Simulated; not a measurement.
# Ba2FeMoO6, r2SCAN: a self-consistent calculation at fixed positions

Program: an electronic-structure code (development build), plane waves with its own PAW datasets. The cell is a slab in vacuum. It was generated, and needn't be a real material.

## Input

Lengths are in Å, energies in eV and positions fractional. Keys for the starting density, mixing and convergence are left out.

```yaml
crystal:
  lattice:
    - [5.801462, 0.0, 0.0]
    - [2.89853, -5.031784, 0.0]
    - [0.0, 0.0, 20.65110964]
  atoms:
    - { symbol: Ba, position: [0.376248, 0.414796, 0.45624641] }
    - { symbol: Ba, position: [0.037694, 0.032903, 0.58074773] }
    - { symbol: Fe, position: [0.722586, 0.670941, 0.52690156], spin: 4.0 }
    - { symbol: Mo, position: [0.030722, 0.033487, 0.41160016], spin: -2.0 }
    - { symbol: O, position: [0.304681, 0.883267, 0.46781584] }
    - { symbol: O, position: [0.870402, 0.352581, 0.46686102] }
    - { symbol: O, position: [0.039499, 0.557428, 0.58554255] }
    - { symbol: O, position: [0.528718, 0.020549, 0.58796467] }
    - { symbol: O, position: [0.544335, 0.551006, 0.58839984] }
    - { symbol: O, position: [0.838926, 0.898014, 0.45384182] }
kpoints:
  mp_grid: { grid: [4, 4, 1], shift: [0.0, 0.0, 0.0] }
magnetization:
  spin_polarized: true
scf:
  occupations: { method: fermi_dirac }
hamiltonian:
  pseudopotentials: { kind: paw }
  xc: r2scan
efield:
  axis: 3
  dipole_correction: true
  amplitude: 0.076
basis:
  ecutwfc: 500
```

## Result

- Free energy: -24791.7296 eV per cell, -2479.1730 eV per atom (its zero depends on the PAW datasets)
- Energy extrapolated to zero smearing: -24791.6884 eV per cell
- Valence electrons: 86
- k-points at the start of the run: 10
- Spin: collinear
- Total spin moment of the cell: about 0.4 μB

Electrons near each atom are the smooth valence density's integral over a sphere (radii in Å: Ba 1.40, Fe 1.40, Mo 1.40, O 0.95). The spheres may overlap, only waves up to 11 Å⁻¹ are summed, and the values aren't ionic charges. The spin moments are the program's own, from other spheres that don't overlap.

| Atom | Electrons | Spin moment, μB |
|---|---|---|
| Ba 1 | 7.35 | -0.01 |
| Ba 2 | 7.33 | 0.00 |
| Fe 3 | 15.36 | 3.49 |
| Mo 4 | 13.28 | -0.86 |
| O 5 | 5.77 | -0.06 |
| O 6 | 5.70 | 0.01 |
| O 7 | 5.44 | -0.13 |
| O 8 | 5.37 | -0.62 |
| O 9 | 5.45 | -0.08 |
| O 10 | 5.68 | -0.03 |

Long-wave Fourier components of the smooth valence density, as its integral over the cell times exp(-iG·r), in electrons:

| h k l | d, Å | Re | Im |
|---|---|---|---|
| 0 0 1 | 20.651 | -77.9 | 2.80 |
| 0 0 2 | 10.326 | 56.5 | -4.29 |
| 0 0 3 | 6.884 | -29.2 | 3.50 |
| 0 0 4 | 5.163 | 4.27 | -0.30 |
| 0 1 0 | 5.032 | 5.09 | 10.8 |
| 1 0 0 | 5.027 | 9.50 | 10.2 |
| 1 1 0 | 5.025 | 3.96 | -12.7 |
| 0 1 1 | 4.889 | -7.61 | -17.0 |
| 0 1 -1 | 4.889 | 0.70 | -4.44 |
| 1 0 1 | 4.884 | -11.2 | -16.3 |
| 1 0 -1 | 4.884 | -4.62 | -4.18 |
| 1 1 1 | 4.883 | -1.86 | 4.12 |
| 1 1 -1 | 4.883 | -2.95 | 19.9 |
| 0 1 2 | 4.523 | 6.71 | 20.9 |

This state isn't known to be the ground state.
